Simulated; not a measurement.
# NaZn4As3, HSE06: a self-consistent calculation at fixed positions

Program: an electronic-structure code (development build), plane waves with its own PAW datasets. The cell is strained, with displaced atoms. It was generated, and needn't be a real material.

## Input

Lengths are in Å, energies in eV and positions fractional. Keys for the starting density, mixing and convergence are left out.

```yaml
crystal:
  lattice:
    - [2.051947, 3.558693, 0.002128]
    - [-2.068475, 3.568236, -0.008676]
    - [0.033893, -2.385575, 10.81198]
  atoms:
    - { symbol: Na, position: [0.503304, 0.502974, 0.500185] }
    - { symbol: Zn, position: [0.08251, 0.087643, 0.272253] }
    - { symbol: Zn, position: [0.915414, 0.898694, 0.723777] }
    - { symbol: Zn, position: [0.29396, 0.305402, 0.902226] }
    - { symbol: Zn, position: [0.694028, 0.710831, 0.096042] }
    - { symbol: As, position: [0.229258, 0.234428, 0.675678] }
    - { symbol: As, position: [0.783236, 0.769845, 0.322865] }
    - { symbol: As, position: [0.997726, 0.001968, 0.002101] }
kpoints:
  mp_grid: { grid: [3, 3, 1], shift: [0, 0, 0] }
magnetization:
  spin_polarized: false
scf:
  occupations: { method: fermi_dirac }
hamiltonian:
  pseudopotentials: { kind: paw }
  xc: hse06
basis:
  ecutwfc: 420
```

## Result

The hybrid ran on the mesh above. Its free energy and density were then corrected to a 5×5×2 mesh, by adding the change that a PBE run showed between the two meshes.

- Free energy: -29336.9685 eV per cell, -3667.1211 eV per atom (its zero depends on the PAW datasets)
- Valence electrons: 102
- k-points at the start of the run: 5
- Spin: not polarised

Electrons near each atom are the smooth valence density's integral over a sphere (radii in Å: Na 1.40, Zn 1.40, As 1.40). The spheres may overlap, only waves up to 11 Å⁻¹ are summed, and the values aren't ionic charges.

| Atom | Electrons |
|---|---|
| Na 1 | 8.30 |
| Zn 2 | 11.34 |
| Zn 3 | 11.35 |
| Zn 4 | 11.24 |
| Zn 5 | 11.27 |
| As 6 | 14.31 |
| As 7 | 14.30 |
| As 8 | 14.28 |

Long-wave Fourier components of the smooth valence density, as its integral over the cell times exp(-iG·r), in electrons:

| h k l | d, Å | Re | Im |
|---|---|---|---|
| 0 0 1 | 10.810 | 8.30 | -0.19 |
| 0 0 2 | 5.405 | -7.73 | -0.92 |
| 0 0 3 | 3.603 | 29.8 | 0.12 |
| 0 1 0 | 3.551 | 16.4 | 0.89 |
| 1 1 -1 | 3.543 | 16.9 | 0.87 |
| 1 0 0 | 3.540 | 18.0 | 0.04 |
| 0 1 -1 | 3.494 | -9.24 | 1.32 |
| 1 1 0 | 3.479 | -10.1 | 1.46 |
| 1 0 -1 | 3.474 | -10.9 | 0.59 |
| 1 1 -2 | 3.264 | 27.0 | -1.41 |
| 0 1 1 | 3.264 | 28.9 | -1.47 |
| 1 0 1 | 3.264 | 28.8 | -0.72 |
| 0 1 -2 | 3.138 | -14.9 | 0.69 |
| 1 1 1 | 3.121 | -16.0 | -1.39 |

This state isn't known to be the ground state.
